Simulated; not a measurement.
# Sr2Ni2O4, PBE0: a self-consistent calculation at fixed positions

Program: an electronic-structure code (development build), plane waves with its own PAW datasets. The cell matches entry 2002309 of the Crystallography Open Database, at 0.996 times its volume per atom.

## Input

Lengths are in Å, energies in eV and positions fractional. Keys for the starting density, mixing and convergence are left out.

```yaml
crystal:
  lattice:
    - [3.576646, 0.0, 0.0]
    - [1.788323, -8.171053, 0.0]
    - [0.0, 0.0, -3.91024]
  atoms:
    - { symbol: Sr, position: [0.331, 0.338, 0.75] }
    - { symbol: Sr, position: [0.669, 0.662, 0.25] }
    - { symbol: Ni, position: [0.061, 0.878, 0.75] }
    - { symbol: Ni, position: [0.939, 0.122, 0.25] }
    - { symbol: O, position: [0.945, 0.11, 0.75] }
    - { symbol: O, position: [0.055, 0.89, 0.25] }
    - { symbol: O, position: [0.181, 0.638, 0.75] }
    - { symbol: O, position: [0.819, 0.362, 0.25] }
kpoints:
  mp_grid: { grid: [3, 1, 3], shift: [0, 0, 0] }
magnetization:
  spin_polarized: false
scf:
  occupations: { method: fermi_dirac, width: 0.0239 }
hamiltonian:
  pseudopotentials: { kind: paw }
  xc: pbe0
total_charge: 2
basis:
  ecutwfc: 420
```

## Result

The hybrid ran on the mesh above. Its free energy and density were then corrected to a 5×3×5 mesh, by adding the change that a PBE run showed between the two meshes.

- Free energy: -21058.5857 eV per cell, -2632.3232 eV per atom (its zero depends on the PAW datasets)
- Valence electrons: 78
- k-points at the start of the run: 4
- Spin: not polarised

Electrons near each atom are the smooth valence density's integral over a sphere (radii in Å: Sr 1.40, Ni 1.38, O 0.95). The spheres may overlap, only waves up to 11 Å⁻¹ are summed, and the values aren't ionic charges.

| Atom | Electrons |
|---|---|
| Sr 1 | 8.01 |
| Sr 2 | 8.01 |
| Ni 3 | 17.79 |
| Ni 4 | 17.79 |
| O 5 | 5.59 |
| O 6 | 5.59 |
| O 7 | 5.53 |
| O 8 | 5.53 |

Long-wave Fourier components of the smooth valence density, as its integral over the cell times exp(-iG·r), in electrons:

| h k l | d, Å | Re | Im |
|---|---|---|---|
| 0 1 0 | 8.171 | 16.8 | 0.00 |
| 0 2 0 | 4.085 | -4.29 | 0.00 |
| 0 1 1 | 3.527 | -11.7 | 0.00 |
| 0 1 -1 | 3.527 | 11.7 | 0.00 |
| 1 0 0 | 3.494 | 34.3 | 0.00 |
| 1 1 0 | 3.494 | 34.3 | 0.00 |
| 1 2 0 | 2.990 | 16.0 | 0.00 |
| 1 -1 0 | 2.990 | 16.0 | 0.00 |
| 0 2 1 | 2.825 | -17.0 | 0.00 |
| 0 2 -1 | 2.825 | 17.0 | 0.00 |
| 0 3 0 | 2.724 | -5.54 | 0.00 |
| 1 0 1 | 2.605 | 20.7 | 0.00 |
| 1 0 -1 | 2.605 | -20.7 | 0.00 |
| 1 1 1 | 2.605 | -20.7 | 0.00 |

This state isn't known to be the ground state.
